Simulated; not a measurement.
# Bi8Cr2Br2, a composed functional: a self-consistent calculation at fixed positions

Program: an electronic-structure code (development build), plane waves with its own PAW datasets. The cell is a known structure type with other elements put in, then strained and with its atoms displaced. It was generated, and needn't be a real material.

## Input

Lengths are in Å, energies in eV and positions fractional. Keys for the starting density, mixing and convergence are left out.

```yaml
crystal:
  lattice:
    - [6.679247, 4.23889, 0.087821]
    - [6.556139, -4.036883, 0.14971]
    - [0.109637, 0.053533, -6.381817]
  atoms:
    - { symbol: Bi, position: [0.134926, 0.131844, 0.242927] }
    - { symbol: Bi, position: [0.858776, 0.877145, 0.781662] }
    - { symbol: Cr, position: [0.251584, 0.240061, 0.504499] }
    - { symbol: Cr, position: [0.728318, 0.754347, 0.514245] }
    - { symbol: Bi, position: [0.379706, 0.900904, 0.700375] }
    - { symbol: Bi, position: [0.064124, 0.625831, 0.29677] }
    - { symbol: Bi, position: [0.60055, 0.109172, 0.27046] }
    - { symbol: Bi, position: [0.901253, 0.379871, 0.684309] }
    - { symbol: Bi, position: [0.431831, 0.388176, 0.770317] }
    - { symbol: Bi, position: [0.587144, 0.57302, 0.273602] }
    - { symbol: Br, position: [0.801964, 0.206235, 0.990248] }
    - { symbol: Br, position: [0.238998, 0.759946, 0.006046] }
kpoints:
  mp_grid: { grid: [3, 3, 3], shift: [0.0, 0.5, 0.0] }
magnetization:
  spin_polarized: false
scf:
  occupations: { method: fermi_dirac }
  lower_state_search: "off"
hamiltonian:
  pseudopotentials: { kind: paw }
  xc: { exchange: rpbe, correlation: pbe }
basis:
  ecutwfc: 420
```

## Result

- Free energy: -111629.9055 eV per cell, -9302.4921 eV per atom (its zero depends on the PAW datasets)
- Energy extrapolated to zero smearing: -111629.6825 eV per cell
- Valence electrons: 162
- k-points at the start of the run: 14
- Spin: not polarised

Electrons near each atom are the smooth valence density's integral over a sphere (radii in Å: Bi 1.40, Cr 1.40, Br 1.40). The spheres may overlap, only waves up to 11 Å⁻¹ are summed, and the values aren't ionic charges.

| Atom | Electrons |
|---|---|
| Bi 1 | 13.03 |
| Bi 2 | 12.93 |
| Cr 3 | 13.66 |
| Cr 4 | 13.52 |
| Bi 5 | 12.86 |
| Bi 6 | 12.79 |
| Bi 7 | 12.79 |
| Bi 8 | 12.85 |
| Bi 9 | 12.76 |
| Bi 10 | 12.79 |
| Br 11 | 6.30 |
| Br 12 | 6.21 |

Long-wave Fourier components of the smooth valence density, as its integral over the cell times exp(-iG·r), in electrons:

| h k l | d, Å | Re | Im |
|---|---|---|---|
| 1 0 0 | 7.111 | -3.16 | 2.52 |
| 0 1 0 | 6.922 | 1.60 | -3.26 |
| 1 1 0 | 6.617 | -17.1 | -2.33 |
| 0 0 1 | 6.382 | -25.5 | 0.38 |
| 1 0 1 | 4.781 | -1.57 | -1.54 |
| 0 1 -1 | 4.725 | 7.28 | -2.60 |
| 1 0 -1 | 4.719 | 6.46 | 1.43 |
| 0 1 1 | 4.659 | 1.82 | 1.42 |
| 1 1 -1 | 4.596 | 35.1 | 8.94 |
| 1 1 1 | 4.591 | 35.1 | 9.77 |
| 1 -1 0 | 4.136 | 15.0 | -4.36 |
| 2 1 0 | 3.942 | -17.5 | -0.13 |
| 1 2 0 | 3.845 | -14.1 | 0.21 |
| 2 0 0 | 3.555 | -6.98 | 0.21 |

This state isn't known to be the ground state.
